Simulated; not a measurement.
# La2GeMgO6, PBE: a self-consistent calculation at fixed positions

Program: an electronic-structure code (development build), plane waves with its own PAW datasets. The cell is disordered. It was generated, and needn't be a real material.

## Input

Lengths are in Å, energies in eV and positions fractional. Keys for the starting density, mixing and convergence are left out.

```yaml
crystal:
  lattice:
    - [4.398629, 1.258095, -0.792605]
    - [-2.987277, 3.559289, 0.135885]
    - [0.485784, -0.211305, 6.518824]
  atoms:
    - { symbol: La, position: [0.585879, 0.984303, 0.433521] }
    - { symbol: Ge, position: [0.466509, 0.6532, 0.791216] }
    - { symbol: Mg, position: [0.010521, 0.764694, 0.684262] }
    - { symbol: O, position: [0.024815, 0.357787, 0.817615] }
    - { symbol: O, position: [0.658717, 0.339484, 0.758589] }
    - { symbol: O, position: [0.146801, 0.157932, 0.372481] }
    - { symbol: O, position: [0.293618, 0.322159, 0.003568] }
    - { symbol: O, position: [0.585205, 0.072723, 0.941317] }
    - { symbol: O, position: [0.297456, 0.242144, 0.623013] }
    - { symbol: La, position: [0.894355, 0.619194, 0.119722] }
kpoints:
  mp_grid: { grid: [4, 4, 3], shift: [0.0, 0.5, 0.5] }
magnetization:
  spin_polarized: false
scf:
  occupations: { method: fermi_dirac }
  lower_state_search: "off"
hamiltonian:
  pseudopotentials: { kind: paw }
  xc: pbe
basis:
  ecutwfc: 420
```

## Result

- Free energy: -22109.4033 eV per cell, -2210.9403 eV per atom (its zero depends on the PAW datasets)
- Energy extrapolated to zero smearing: -22109.3386 eV per cell
- Valence electrons: 82
- k-points at the start of the run: 24
- Spin: not polarised

Electrons near each atom are the smooth valence density's integral over a sphere (radii in Å: La 1.40, Ge 1.40, Mg 1.40, O 0.95). The spheres may overlap, only waves up to 11 Å⁻¹ are summed, and the values aren't ionic charges.

| Atom | Electrons |
|---|---|
| La 1 | 8.38 |
| Ge 2 | 13.93 |
| Mg 3 | 9.53 |
| O 4 | 5.67 |
| O 5 | 5.75 |
| O 6 | 5.57 |
| O 7 | 5.54 |
| O 8 | 5.58 |
| O 9 | 5.69 |
| La 10 | 8.31 |

Long-wave Fourier components of the smooth valence density, as its integral over the cell times exp(-iG·r), in electrons:

| h k l | d, Å | Re | Im |
|---|---|---|---|
| 0 0 1 | 6.471 | 3.59 | 23.7 |
| 0 1 0 | 4.228 | -4.43 | -2.39 |
| 1 0 0 | 4.202 | -5.31 | -3.59 |
| 1 -1 0 | 3.893 | 3.95 | -0.30 |
| 1 0 -1 | 3.770 | -4.86 | 10.3 |
| 0 1 -1 | 3.707 | -6.80 | 9.61 |
| 1 -1 -1 | 3.395 | -0.56 | 3.03 |
| 0 1 1 | 3.393 | -14.6 | -10.6 |
| 1 0 1 | 3.321 | -1.77 | -3.55 |
| 1 -1 1 | 3.279 | -5.87 | 2.79 |
| 0 0 2 | 3.236 | -9.69 | 5.07 |
| 1 0 -2 | 2.754 | -2.26 | 7.85 |
| 0 1 -2 | 2.698 | 4.23 | -14.5 |
| 1 -1 -2 | 2.538 | 15.7 | 4.35 |

This state isn't known to be the ground state.
